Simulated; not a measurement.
# HfF6Rb2, r2SCAN: a self-consistent calculation at fixed positions

Program: an electronic-structure code (development build), plane waves with its own PAW datasets. The cell is strained, with displaced atoms. It was generated, and needn't be a real material.

## Input

Lengths are in Å, energies in eV and positions fractional. Keys for the starting density, mixing and convergence are left out.

```yaml
crystal:
  lattice:
    - [6.199629, 0.225607, 0.075567]
    - [-2.904433, 5.394384, 0.087982]
    - [0.059318, 0.113994, 4.827961]
  atoms:
    - { symbol: Hf, position: [0.010266, 0.018154, 0.023137] }
    - { symbol: F, position: [0.166407, 0.835133, 0.219058] }
    - { symbol: F, position: [0.161762, 0.32806, 0.196223] }
    - { symbol: F, position: [0.647577, 0.816003, 0.215655] }
    - { symbol: F, position: [0.83441, 0.168953, 0.805422] }
    - { symbol: F, position: [0.337273, 0.180544, 0.788956] }
    - { symbol: F, position: [0.835095, 0.662277, 0.792968] }
    - { symbol: Rb, position: [0.329574, 0.666613, 0.690797] }
    - { symbol: Rb, position: [0.685114, 0.343766, 0.28303] }
kpoints:
  mp_grid: { grid: [3, 4, 4], shift: [0.5, 0.5, 0.0] }
magnetization:
  spin_polarized: false
scf:
  occupations: { method: fermi_dirac }
  lower_state_search: "off"
hamiltonian:
  pseudopotentials: { kind: paw }
  xc: r2scan
basis:
  ecutwfc: 500
```

## Result

- Free energy: -27162.3173 eV per cell, -3018.0353 eV per atom (its zero depends on the PAW datasets)
- Energy extrapolated to zero smearing: -27162.3173 eV per cell
- Valence electrons: 86
- k-points at the start of the run: 24
- Spin: not polarised

Electrons near each atom are the smooth valence density's integral over a sphere (radii in Å: Hf 1.40, F 0.96, Rb 1.40). The spheres may overlap, only waves up to 11 Å⁻¹ are summed, and the values aren't ionic charges.

| Atom | Electrons |
|---|---|
| Hf 1 | 24.14 |
| F 2 | 6.75 |
| F 3 | 6.78 |
| F 4 | 6.71 |
| F 5 | 6.75 |
| F 6 | 6.72 |
| F 7 | 6.70 |
| Rb 8 | 7.45 |
| Rb 9 | 7.45 |

Long-wave Fourier components of the smooth valence density, as its integral over the cell times exp(-iG·r), in electrons:

| h k l | d, Å | Re | Im |
|---|---|---|---|
| 1 0 0 | 5.562 | 22.2 | -1.36 |
| 0 1 0 | 5.492 | 20.3 | -2.40 |
| 1 -1 0 | 5.234 | 21.5 | 1.17 |
| 0 0 1 | 4.823 | 27.9 | -3.47 |
| 1 0 1 | 3.723 | 21.1 | -2.99 |
| 0 1 1 | 3.708 | 23.5 | -7.22 |
| 1 0 -1 | 3.569 | 23.5 | 2.33 |
| 1 -1 -1 | 3.552 | 19.9 | 3.46 |
| 0 1 -1 | 3.546 | 18.8 | -1.29 |
| 1 -1 1 | 3.542 | 23.7 | -1.05 |
| 1 1 0 | 3.254 | 15.5 | -5.26 |
| 2 -1 0 | 3.093 | 14.9 | -1.95 |
| 1 -2 0 | 3.057 | 14.5 | 3.61 |
| 2 0 0 | 2.781 | -2.42 | -2.15 |

This state isn't known to be the ground state.
